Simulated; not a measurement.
# Cl8Pa2, a composed functional: a self-consistent calculation at fixed positions

Program: an electronic-structure code (development build), plane waves with its own PAW datasets. The cell is a known structure type with other elements put in, then strained and with its atoms displaced. It was generated, and needn't be a real material.

## Input

Lengths are in Å, energies in eV and positions fractional. Keys for the starting density, mixing and convergence are left out.

```yaml
crystal:
  lattice:
    - [-4.142511, 4.131677, 3.745589]
    - [4.108144, -4.148593, 3.726238]
    - [4.088345, 4.094427, -3.764349]
  atoms:
    - { symbol: Cl, position: [0.374218, 0.813093, 0.55417] }
    - { symbol: Cl, position: [0.805429, 0.759564, 0.438464] }
    - { symbol: Cl, position: [0.748915, 0.809407, 0.953131] }
    - { symbol: Cl, position: [0.822421, 0.366725, 0.066013] }
    - { symbol: Cl, position: [0.63958, 0.197984, 0.439778] }
    - { symbol: Cl, position: [0.202226, 0.641871, 0.934261] }
    - { symbol: Cl, position: [0.238277, 0.178926, 0.050088] }
    - { symbol: Cl, position: [0.206527, 0.251555, 0.564007] }
    - { symbol: Pa, position: [0.113384, 0.854744, 0.235887] }
    - { symbol: Pa, position: [0.871573, 0.129079, 0.750626] }
kpoints:
  mp_grid: { grid: [3, 4, 3], shift: [0.0, 0.5, 0.0] }
magnetization:
  spin_polarized: false
scf:
  occupations: { method: cold, width: 0.0278 }
  lower_state_search: "off"
hamiltonian:
  pseudopotentials: { kind: paw }
  xc: { exchange: r2scan, correlation: pbesol }
basis:
  ecutwfc: 500
```

## Result

- Free energy: -36060.3589 eV per cell, -3606.0359 eV per atom (its zero depends on the PAW datasets)
- Energy extrapolated to zero smearing: -36060.3592 eV per cell
- Valence electrons: 82
- k-points at the start of the run: 18
- Spin: not polarised

Electrons near each atom are the smooth valence density's integral over a sphere (radii in Å: Cl 1.28, Pa 1.40). The spheres may overlap, only waves up to 11 Å⁻¹ are summed, and the values aren't ionic charges.

| Atom | Electrons |
|---|---|
| Cl 1 | 6.35 |
| Cl 2 | 6.35 |
| Cl 3 | 6.35 |
| Cl 4 | 6.38 |
| Cl 5 | 6.33 |
| Cl 6 | 6.34 |
| Cl 7 | 6.34 |
| Cl 8 | 6.31 |
| Pa 9 | 9.71 |
| Pa 10 | 9.72 |

Long-wave Fourier components of the smooth valence density, as its integral over the cell times exp(-iG·r), in electrons:

| h k l | d, Å | Re | Im |
|---|---|---|---|
| 1 -1 0 | 5.845 | -0.73 | 0.67 |
| 0 0 1 | 5.768 | 0.93 | -0.20 |
| 1 0 -1 | 5.547 | 13.3 | 0.22 |
| 0 1 -1 | 5.543 | -13.8 | 0.52 |
| 1 0 0 | 5.518 | 13.6 | 0.48 |
| 0 1 0 | 5.496 | 13.3 | 0.79 |
| 1 -1 1 | 4.113 | -18.6 | 0.05 |
| 1 -1 -1 | 4.098 | 18.6 | -0.48 |
| 1 1 -1 | 3.736 | -0.22 | -1.12 |
| 2 -1 -1 | 3.315 | -2.47 | 0.29 |
| 2 -1 0 | 3.312 | 0.62 | -0.96 |
| 1 -2 1 | 3.312 | 0.69 | -0.48 |
| 1 -2 0 | 3.298 | 1.86 | 0.08 |
| 0 1 -2 | 3.295 | 2.84 | 0.70 |

This state isn't known to be the ground state.
